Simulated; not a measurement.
# N2F6H6Ga2, r2SCAN: a self-consistent calculation at fixed positions

Program: an electronic-structure code (development build), plane waves with its own PAW datasets. The cell is strained, with displaced atoms. It was generated, and needn't be a real material.

## Input

Lengths are in Å, energies in eV and positions fractional. Keys for the starting density, mixing and convergence are left out.

```yaml
crystal:
  lattice:
    - [-5.611196, 0.084242, -0.144733]
    - [0.084242, -5.532106, 0.041542]
    - [0.088978, 2.728424, 4.848605]
  atoms:
    - { symbol: "N", position: [0.760936, 0.357997, 0.178669] }
    - { symbol: "N", position: [0.232941, 0.835043, 0.197442] }
    - { symbol: F, position: [0.726055, 0.949403, 0.426374] }
    - { symbol: F, position: [0.294672, 0.459434, 0.43478] }
    - { symbol: F, position: [0.505267, 0.398043, 0.8127] }
    - { symbol: F, position: [0.519989, 0.919312, 0.815483] }
    - { symbol: H, position: [0.721829, 0.52101, 0.257409] }
    - { symbol: H, position: [0.283459, 0.732262, 0.255902] }
    - { symbol: H, position: [0.285539, 0.036386, 0.25396] }
    - { symbol: H, position: [0.738168, 0.234413, 0.290382] }
    - { symbol: Ga, position: [0.740718, 0.143549, 0.792385] }
    - { symbol: Ga, position: [0.246751, 0.643442, 0.797877] }
    - { symbol: H, position: [0.934931, 0.371445, 0.230446] }
    - { symbol: H, position: [0.059444, 0.878466, 0.233787] }
    - { symbol: F, position: [0.00567, 0.396508, 0.774005] }
    - { symbol: F, position: [0.989192, 0.892834, 0.780864] }
kpoints:
  mp_grid: { grid: [3, 4, 4], shift: [0.5, 0.5, 0.5] }
magnetization:
  spin_polarized: false
scf:
  occupations: { method: fermi_dirac }
  lower_state_search: "off"
hamiltonian:
  pseudopotentials: { kind: paw }
  xc: r2scan
basis:
  ecutwfc: 500
```

## Result

- Free energy: -13310.4134 eV per cell, -831.9008 eV per atom (its zero depends on the PAW datasets)
- Energy extrapolated to zero smearing: -13310.4134 eV per cell
- Valence electrons: 84
- k-points at the start of the run: 24
- Spin: not polarised

Electrons near each atom are the smooth valence density's integral over a sphere (radii in Å: N 1.02, F 0.96, H 0.66, Ga 1.40). The spheres may overlap, only waves up to 11 Å⁻¹ are summed, and the values aren't ionic charges.

| Atom | Electrons |
|---|---|
| N 1 | 5.71 |
| N 2 | 5.74 |
| F 3 | 6.78 |
| F 4 | 6.76 |
| F 5 | 6.78 |
| F 6 | 6.82 |
| H 7 | 1.39 |
| H 8 | 1.38 |
| H 9 | 0.91 |
| H 10 | 0.75 |
| Ga 11 | 13.53 |
| Ga 12 | 12.91 |
| H 13 | 1.00 |
| H 14 | 0.96 |
| F 15 | 6.79 |
| F 16 | 6.76 |

Long-wave Fourier components of the smooth valence density, as its integral over the cell times exp(-iG·r), in electrons:

| h k l | d, Å | Re | Im |
|---|---|---|---|
| 1 0 0 | 5.603 | -1.56 | 1.53 |
| 0 0 1 | 4.864 | 4.85 | 27.4 |
| 0 1 0 | 4.837 | -0.28 | 0.06 |
| 0 1 -1 | 4.779 | -1.38 | -0.68 |
| 1 0 -1 | 3.772 | 0.98 | 0.25 |
| 1 -1 0 | 3.759 | -19.6 | 16.8 |
| 1 1 -1 | 3.636 | 23.0 | -14.7 |
| 1 -1 1 | 3.636 | -22.5 | -17.9 |
| 1 0 1 | 3.582 | -0.90 | 0.56 |
| 1 1 0 | 3.571 | 18.8 | 19.8 |
| 0 1 1 | 2.814 | 1.20 | 0.22 |
| 2 0 0 | 2.802 | -13.6 | -1.54 |
| 0 1 -2 | 2.780 | 0.14 | -1.07 |
| 0 2 -1 | 2.765 | -13.6 | -3.00 |

This state isn't known to be the ground state.
